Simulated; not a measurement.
# TiCl2, r2SCANh: a self-consistent calculation at fixed positions

Program: an electronic-structure code (development build), plane waves with its own PAW datasets. The cell is strained, with displaced atoms. It was generated, and needn't be a real material.

## Input

Lengths are in Å, energies in eV and positions fractional. Keys for the starting density, mixing and convergence are left out.

```yaml
crystal:
  lattice:
    - [3.741358, -0.014962, 0.000119]
    - [-1.883637, 3.107674, -0.021879]
    - [0.000197, -0.041567, 5.837966]
  atoms:
    - { symbol: Ti, position: [0.953893, 0.052401, 0.979885], spin: 1.0 }
    - { symbol: Cl, position: [0.408115, 0.718383, 0.261115] }
    - { symbol: Cl, position: [0.672315, 0.362359, 0.754054] }
kpoints:
  mp_grid: { grid: [6, 6, 3], shift: [0, 0, 0] }
magnetization:
  spin_polarized: true
scf:
  occupations: { method: gaussian, width: 0.2559 }
hamiltonian:
  pseudopotentials: { kind: paw }
  xc: r2scanh
basis:
  ecutwfc: 500
```

## Result

- Free energy: -4675.8882 eV per cell, -1558.6294 eV per atom (its zero depends on the PAW datasets)
- Energy extrapolated to zero smearing: -4675.8882 eV per cell
- Valence electrons: 26
- k-points at the start of the run: 56
- Spin: collinear
- Total spin moment of the cell: about 2.0 μB

Electrons near each atom are the smooth valence density's integral over a sphere (radii in Å: Ti 1.40, Cl 1.28). The spheres may overlap, only waves up to 11 Å⁻¹ are summed, and the values aren't ionic charges. The spin moments are the program's own, from other spheres that don't overlap.

| Atom | Electrons | Spin moment, μB |
|---|---|---|
| Ti 1 | 10.82 | 1.45 |
| Cl 2 | 6.27 | 0.02 |
| Cl 3 | 6.34 | 0.02 |

Long-wave Fourier components of the smooth valence density, as its integral over the cell times exp(-iG·r), in electrons:

| h k l | d, Å | Re | Im |
|---|---|---|---|
| 0 0 1 | 5.838 | 9.78 | 1.24 |
| 1 -1 0 | 3.215 | 3.39 | 4.48 |
| 1 0 0 | 3.192 | 2.36 | 3.54 |
| 0 1 0 | 3.100 | 3.97 | -1.62 |
| 0 0 2 | 2.919 | 0.25 | 2.49 |
| 1 -1 1 | 2.825 | 11.1 | 4.48 |
| 1 0 -1 | 2.809 | 11.6 | 0.17 |
| 1 -1 -1 | 2.807 | 0.22 | 3.07 |
| 1 0 1 | 2.792 | 1.97 | 4.27 |
| 0 1 -1 | 2.754 | 0.75 | -1.89 |
| 0 1 1 | 2.722 | 11.8 | -2.99 |
| 1 -1 2 | 2.169 | 4.83 | 4.05 |
| 1 0 -2 | 2.162 | 7.77 | -0.25 |
| 1 -1 -2 | 2.153 | 6.30 | 2.07 |

This state isn't known to be the ground state.
